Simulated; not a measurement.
# Sm2S4Rb2, PBE: a self-consistent calculation at fixed positions

Program: an electronic-structure code (development build), plane waves with its own PAW datasets. The cell is a known structure type with other elements put in, at an estimated volume. It was generated, and needn't be a real material.

## Input

Lengths are in Å, energies in eV and positions fractional. Keys for the starting density, mixing and convergence are left out.

```yaml
crystal:
  lattice:
    - [0.0, 4.72983885, 7.60764125]
    - [-2.04808401, 3.54738188, 0.0]
    - [4.09616802, 2.3649249, -7.60764125]
  atoms:
    - { symbol: Sm, position: [0.0, 0.0, 0.5], spin: 5.0 }
    - { symbol: Sm, position: [0.5, 0.0, 0.0], spin: 5.0 }
    - { symbol: S, position: [0.464, 0.536, 0.768] }
    - { symbol: S, position: [0.964, 0.536, 0.268] }
    - { symbol: S, position: [0.036, 0.464, 0.732] }
    - { symbol: S, position: [0.536, 0.464, 0.232] }
    - { symbol: Rb, position: [0.0, 0.0, 0.0] }
    - { symbol: Rb, position: [0.5, 0.0, 0.5] }
kpoints:
  mp_grid: { grid: [3, 5, 3], shift: [0.5, 0.0, 0.5] }
magnetization:
  spin_polarized: true
scf:
  occupations: { method: fermi_dirac }
hamiltonian:
  pseudopotentials: { kind: paw }
  xc: pbe
basis:
  ecutwfc: 420
```

## Result

- Free energy: -26645.5027 eV per cell, -3330.6878 eV per atom (its zero depends on the PAW datasets)
- Energy extrapolated to zero smearing: -26645.3158 eV per cell
- Valence electrons: 74
- k-points at the start of the run: 23 (the crystal's symmetry wasn't imposed)
- Spin: collinear
- Total spin moment of the cell: about 10.0 μB

Electrons near each atom are the smooth valence density's integral over a sphere (radii in Å: Sm 1.40, S 1.32, Rb 1.40). The spheres may overlap, only waves up to 11 Å⁻¹ are summed, and the values aren't ionic charges. The spin moments are the program's own, from other spheres that don't overlap.

| Atom | Electrons | Spin moment, μB |
|---|---|---|
| Sm 1 | 13.69 | 5.21 |
| Sm 2 | 13.69 | 5.21 |
| S 3 | 5.37 | -0.14 |
| S 4 | 5.37 | -0.14 |
| S 5 | 5.37 | -0.14 |
| S 6 | 5.37 | -0.14 |
| Rb 7 | 7.49 | -0.01 |
| Rb 8 | 7.49 | -0.01 |

Long-wave Fourier components of the smooth valence density, as its integral over the cell times exp(-iG·r), in electrons:

| h k l | d, Å | Re | Im |
|---|---|---|---|
| 1 0 -1 | 7.608 | -20.1 | 0.00 |
| 2 0 -2 | 3.804 | 20.0 | 0.00 |
| 1 1 -1 | 3.505 | -8.20 | 0.00 |
| 1 0 1 | 3.505 | -8.21 | 0.00 |
| 1 1 1 | 3.505 | -8.20 | 0.00 |
| 0 1 0 | 3.388 | 16.2 | 0.00 |
| 0 0 2 | 3.388 | 16.2 | 0.00 |
| 2 1 0 | 3.388 | 16.2 | 0.00 |
| 2 1 -2 | 3.013 | 35.6 | 0.00 |
| 2 0 0 | 3.013 | 35.6 | 0.00 |
| 0 1 2 | 3.013 | 35.6 | 0.00 |
| 1 -1 -1 | 2.801 | -3.57 | 0.00 |
| 1 0 -3 | 2.801 | -3.57 | 0.00 |
| 3 1 -1 | 2.801 | -3.57 | 0.00 |

This state isn't known to be the ground state. An open f shell has many self-consistent states, and a run often ends in a higher one.
